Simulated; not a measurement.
# CoLiO6Ag3, r2SCAN: a self-consistent calculation at fixed positions

Program: an electronic-structure code (development build), plane waves with its own PAW datasets. The cell is a crystal's, with a point defect. It was generated, and needn't be a real material.

## Input

Lengths are in Å, energies in eV and positions fractional. Keys for the starting density, mixing and convergence are left out.

```yaml
crystal:
  lattice:
    - [2.515746, 4.504215, 0.010365]
    - [2.61584, -4.562047, -0.002375]
    - [1.737315, -0.028387, -6.214775]
  atoms:
    - { symbol: Co, position: [0.306185, 0.666228, 0.021221] }
    - { symbol: Li, position: [0.959117, 0.005029, 0.009739] }
    - { symbol: O, position: [0.402923, 0.367527, 0.816061] }
    - { symbol: O, position: [0.580394, 0.582632, 0.181662] }
    - { symbol: O, position: [0.715622, 0.045257, 0.815349] }
    - { symbol: O, position: [0.951774, 0.321077, 0.147298] }
    - { symbol: O, position: [0.251743, 0.917009, 0.161684] }
    - { symbol: O, position: [0.097602, 0.764573, 0.84762] }
    - { symbol: Ag, position: [0.863025, 0.185634, 0.480551] }
    - { symbol: Ag, position: [0.230194, 0.85921, 0.472596] }
    - { symbol: Ag, position: [0.469893, 0.508178, 0.47396] }
kpoints:
  mp_grid: { grid: [4, 4, 3], shift: [0.0, 0.0, 0.0] }
magnetization:
  spin_polarized: false
scf:
  occupations: { method: fermi_dirac }
  lower_state_search: "off"
hamiltonian:
  pseudopotentials: { kind: paw }
  xc: r2scan
basis:
  ecutwfc: 500
```

## Result

- Free energy: -31545.0086 eV per cell, -2867.7281 eV per atom (its zero depends on the PAW datasets)
- Energy extrapolated to zero smearing: -31544.7997 eV per cell
- Valence electrons: 113
- k-points at the start of the run: 26
- Spin: not polarised

Electrons near each atom are the smooth valence density's integral over a sphere (radii in Å: Co 1.39, Li 1.40, O 0.95, Ag 1.40). The spheres may overlap, only waves up to 11 Å⁻¹ are summed, and the values aren't ionic charges.

| Atom | Electrons |
|---|---|
| Co 1 | 17.59 |
| Li 2 | 3.57 |
| O 3 | 5.34 |
| O 4 | 5.60 |
| O 5 | 5.45 |
| O 6 | 5.57 |
| O 7 | 5.57 |
| O 8 | 5.43 |
| Ag 9 | 18.09 |
| Ag 10 | 18.08 |
| Ag 11 | 18.41 |

Long-wave Fourier components of the smooth valence density, as its integral over the cell times exp(-iG·r), in electrons:

| h k l | d, Å | Re | Im |
|---|---|---|---|
| 0 0 1 | 6.218 | -15.8 | -9.38 |
| 1 -1 0 | 4.532 | -10.5 | 16.4 |
| 0 1 0 | 4.378 | -4.77 | 11.1 |
| 1 0 0 | 4.303 | -6.69 | -21.1 |
| 0 1 1 | 4.065 | -1.78 | 18.4 |
| 1 0 1 | 3.998 | -2.12 | -7.58 |
| 1 -1 -1 | 3.667 | -7.51 | 1.93 |
| 1 -1 1 | 3.658 | -4.31 | 5.44 |
| 0 1 -1 | 3.235 | -7.97 | 8.29 |
| 1 0 -1 | 3.208 | 4.70 | -7.45 |
| 0 0 2 | 3.109 | 36.9 | 7.10 |
| 0 1 2 | 2.880 | -2.17 | 12.6 |
| 1 0 2 | 2.853 | -1.62 | -16.7 |
| 1 -2 0 | 2.602 | -36.7 | -0.31 |

This state isn't known to be the ground state.
